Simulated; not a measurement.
# Ga2S8Zr4, a composed functional: a self-consistent calculation at fixed positions

Program: an electronic-structure code (development build), plane waves with its own PAW datasets. The cell is a slab in vacuum. It was generated, and needn't be a real material.

## Input

Lengths are in Å, energies in eV and positions fractional. Keys for the starting density, mixing and convergence are left out.

```yaml
crystal:
  lattice:
    - [7.163809, 0.0, 0.0]
    - [3.535108, 6.321785, 0.0]
    - [0.0, 0.0, 22.68893467]
  atoms:
    - { symbol: Ga, position: [0.055743, 0.001996, 0.37463196] }
    - { symbol: Ga, position: [0.379719, 0.333884, 0.45383244] }
    - { symbol: S, position: [0.503976, 0.559398, 0.4918894] }
    - { symbol: S, position: [0.689288, 0.185521, 0.60668337] }
    - { symbol: S, position: [0.715684, 0.674246, 0.62536804] }
    - { symbol: S, position: [0.229633, 0.702718, 0.62251912] }
    - { symbol: S, position: [0.0752, 0.49761, 0.4781802] }
    - { symbol: S, position: [0.21929, 0.231375, 0.61406725] }
    - { symbol: S, position: [0.521712, 0.036403, 0.48807899] }
    - { symbol: S, position: [0.048412, 0.032873, 0.47649997] }
    - { symbol: Zr, position: [0.854323, 0.85587, 0.56047741] }
    - { symbol: Zr, position: [0.363989, 0.887391, 0.55483317] }
    - { symbol: Zr, position: [0.722301, 0.662228, 0.42258625] }
    - { symbol: Zr, position: [0.888362, 0.364079, 0.56119688] }
kpoints:
  mp_grid: { grid: [3, 3, 1], shift: [0.5, 0.5, 0.0] }
magnetization:
  spin_polarized: false
scf:
  occupations: { method: fermi_dirac }
  lower_state_search: "off"
hamiltonian:
  pseudopotentials: { kind: paw }
  xc: { exchange: r2scan, correlation: pbe }
efield:
  axis: 3
  dipole_correction: true
  amplitude: -0.123
basis:
  ecutwfc: 500
```

## Result

- Free energy: -31615.1517 eV per cell, -2258.2251 eV per atom (its zero depends on the PAW datasets)
- Energy extrapolated to zero smearing: -31615.0309 eV per cell
- Valence electrons: 122
- k-points at the start of the run: 5
- Spin: not polarised

Electrons near each atom are the smooth valence density's integral over a sphere (radii in Å: Ga 1.40, S 1.32, Zr 1.40). The spheres may overlap, only waves up to 11 Å⁻¹ are summed, and the values aren't ionic charges.

| Atom | Electrons |
|---|---|
| Ga 1 | 11.67 |
| Ga 2 | 12.73 |
| S 3 | 5.49 |
| S 4 | 5.41 |
| S 5 | 5.44 |
| S 6 | 5.25 |
| S 7 | 5.71 |
| S 8 | 5.36 |
| S 9 | 5.74 |
| S 10 | 5.42 |
| Zr 11 | 9.96 |
| Zr 12 | 10.01 |
| Zr 13 | 9.87 |
| Zr 14 | 9.96 |

Long-wave Fourier components of the smooth valence density, as its integral over the cell times exp(-iG·r), in electrons:

| h k l | d, Å | Re | Im |
|---|---|---|---|
| 0 0 1 | 22.689 | -106 | 8.10 |
| 0 0 2 | 11.345 | 65.9 | -12.1 |
| 0 0 3 | 7.563 | -21.7 | 10.5 |
| 0 1 0 | 6.322 | 6.75 | 3.88 |
| 1 0 0 | 6.253 | 5.69 | 0.70 |
| 1 1 0 | 6.213 | -2.11 | -8.65 |
| 0 1 1 | 6.090 | -6.13 | -5.60 |
| 0 1 -1 | 6.090 | -2.21 | 0.55 |
| 1 0 1 | 6.028 | -6.11 | -3.88 |
| 1 0 -1 | 6.028 | 0.91 | 2.38 |
| 1 1 1 | 5.992 | 4.33 | 1.55 |
| 1 1 -1 | 5.992 | 3.55 | 11.4 |
| 0 0 4 | 5.672 | -8.75 | -4.99 |
| 0 1 2 | 5.522 | 1.40 | 0.89 |

This state isn't known to be the ground state.
